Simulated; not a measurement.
# PtCu2, PBE: a self-consistent calculation at fixed positions

Program: an electronic-structure code (development build), plane waves with its own PAW datasets. The cell is a crystal's, with a point defect. It was generated, and needn't be a real material.

## Input

Lengths are in Å, energies in eV and positions fractional. Keys for the starting density, mixing and convergence are left out.

```yaml
crystal:
  lattice:
    - [3.709702, 0.002389, 0.009901]
    - [0.002389, 3.77257, 0.040571]
    - [0.009901, 0.040571, 3.672514]
  atoms:
    - { symbol: Pt, position: [0.991968, 0.005428, 0.99791] }
    - { symbol: Cu, position: [0.026302, 0.52486, 0.514612] }
    - { symbol: Cu, position: [0.56867, 0.00656, 0.522377] }
kpoints:
  mp_grid: { grid: [5, 5, 5], shift: [0.0, 0.0, 0.0] }
magnetization:
  spin_polarized: false
scf:
  occupations: { method: fermi_dirac }
  lower_state_search: "off"
hamiltonian:
  pseudopotentials: { kind: paw }
  xc: pbe
basis:
  ecutwfc: 420
```

## Result

- Free energy: -25772.2882 eV per cell, -8590.7627 eV per atom (its zero depends on the PAW datasets)
- Energy extrapolated to zero smearing: -25772.2594 eV per cell
- Valence electrons: 56
- k-points at the start of the run: 63
- Spin: not polarised

Electrons near each atom are the smooth valence density's integral over a sphere (radii in Å: Pt 1.40, Cu 1.40). The spheres may overlap, only waves up to 11 Å⁻¹ are summed, and the values aren't ionic charges.

| Atom | Electrons |
|---|---|
| Pt 1 | 16.94 |
| Cu 2 | 18.52 |
| Cu 3 | 18.66 |

Long-wave Fourier components of the smooth valence density, as its integral over the cell times exp(-iG·r), in electrons:

| h k l | d, Å | Re | Im |
|---|---|---|---|
| 0 1 0 | 3.772 | 13.1 | 1.39 |
| 1 0 0 | 3.710 | 14.0 | 4.69 |
| 0 0 1 | 3.672 | -18.5 | 3.83 |
| 0 1 1 | 2.660 | 9.33 | -1.08 |
| 1 1 0 | 2.646 | -15.6 | 10.7 |
| 1 -1 0 | 2.643 | -16.8 | 6.13 |
| 1 0 1 | 2.617 | 7.59 | -3.31 |
| 0 1 -1 | 2.603 | 9.31 | -2.68 |
| 1 0 -1 | 2.603 | 8.73 | -2.58 |
| 1 1 1 | 2.167 | 28.2 | -11.6 |
| 1 -1 -1 | 2.157 | 30.9 | -1.46 |
| 1 -1 1 | 2.134 | 29.2 | -6.55 |
| 1 1 -1 | 2.128 | 29.9 | -6.56 |
| 0 2 0 | 1.886 | 26.8 | -4.62 |

This state isn't known to be the ground state.
